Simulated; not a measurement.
# S2BaTi2, r2SCANh: a self-consistent calculation at fixed positions

Program: an electronic-structure code (development build), plane waves with its own PAW datasets. The cell is a known structure type with other elements put in, at an estimated volume. It was generated, and needn't be a real material.

## Input

Lengths are in Å, energies in eV and positions fractional. Keys for the starting density, mixing and convergence are left out.

```yaml
crystal:
  lattice:
    - [0.0, 3.87088102, 0.0]
    - [3.87088102, 0.0, 0.0]
    - [1.93544051, 1.93544051, -6.54966202]
  atoms:
    - { symbol: S, position: [0.36, 0.36, 0.28] }
    - { symbol: S, position: [0.64, 0.64, 0.72] }
    - { symbol: Ba, position: [0.0, 0.0, 0.0] }
    - { symbol: Ti, position: [0.75, 0.25, 0.5], spin: 1.0 }
    - { symbol: Ti, position: [0.25, 0.75, 0.5], spin: 1.0 }
kpoints:
  mp_grid: { grid: [5, 5, 3], shift: [0, 0, 0] }
magnetization:
  spin_polarized: true
scf:
  occupations: { method: gaussian, width: 0.27 }
hamiltonian:
  pseudopotentials: { kind: paw }
  xc: r2scanh
basis:
  ecutwfc: 500
```

## Result

- Free energy: -12790.6595 eV per cell, -2558.1319 eV per atom (its zero depends on the PAW datasets)
- Energy extrapolated to zero smearing: -12790.6249 eV per cell
- Valence electrons: 46
- k-points at the start of the run: 24
- Spin: collinear
- Total spin moment of the cell: about 0.3 μB

Electrons near each atom are the smooth valence density's integral over a sphere (radii in Å: S 1.32, Ba 1.40, Ti 1.40). The spheres may overlap, only waves up to 11 Å⁻¹ are summed, and the values aren't ionic charges. The spin moments are the program's own, from other spheres that don't overlap.

| Atom | Electrons | Spin moment, μB |
|---|---|---|
| S 1 | 5.65 | 0.00 |
| S 2 | 5.65 | 0.00 |
| Ba 3 | 7.41 | 0.01 |
| Ti 4 | 11.29 | 0.11 |
| Ti 5 | 11.29 | 0.11 |

Long-wave Fourier components of the smooth valence density, as its integral over the cell times exp(-iG·r), in electrons:

| h k l | d, Å | Re | Im |
|---|---|---|---|
| 0 0 1 | 6.550 | -15.6 | 0.00 |
| 0 1 0 | 3.712 | 0.24 | 0.00 |
| 0 1 1 | 3.712 | 0.24 | 0.00 |
| 1 0 0 | 3.712 | 0.24 | 0.00 |
| 1 0 1 | 3.712 | 0.24 | 0.00 |
| 0 0 2 | 3.275 | 14.0 | 0.00 |
| 0 1 2 | 2.897 | 7.39 | 0.00 |
| 0 1 -1 | 2.897 | 7.38 | 0.00 |
| 1 0 2 | 2.897 | 7.39 | 0.00 |
| 1 0 -1 | 2.897 | 7.38 | 0.00 |
| 1 1 1 | 2.737 | -6.02 | 0.00 |
| 1 -1 0 | 2.737 | -6.02 | 0.00 |
| 1 1 0 | 2.526 | 14.2 | 0.00 |
| 1 1 2 | 2.526 | 14.2 | 0.00 |

This state isn't known to be the ground state. A hybrid can settle in a wrong state on a partly filled d or f shell, so these values are doubtful.
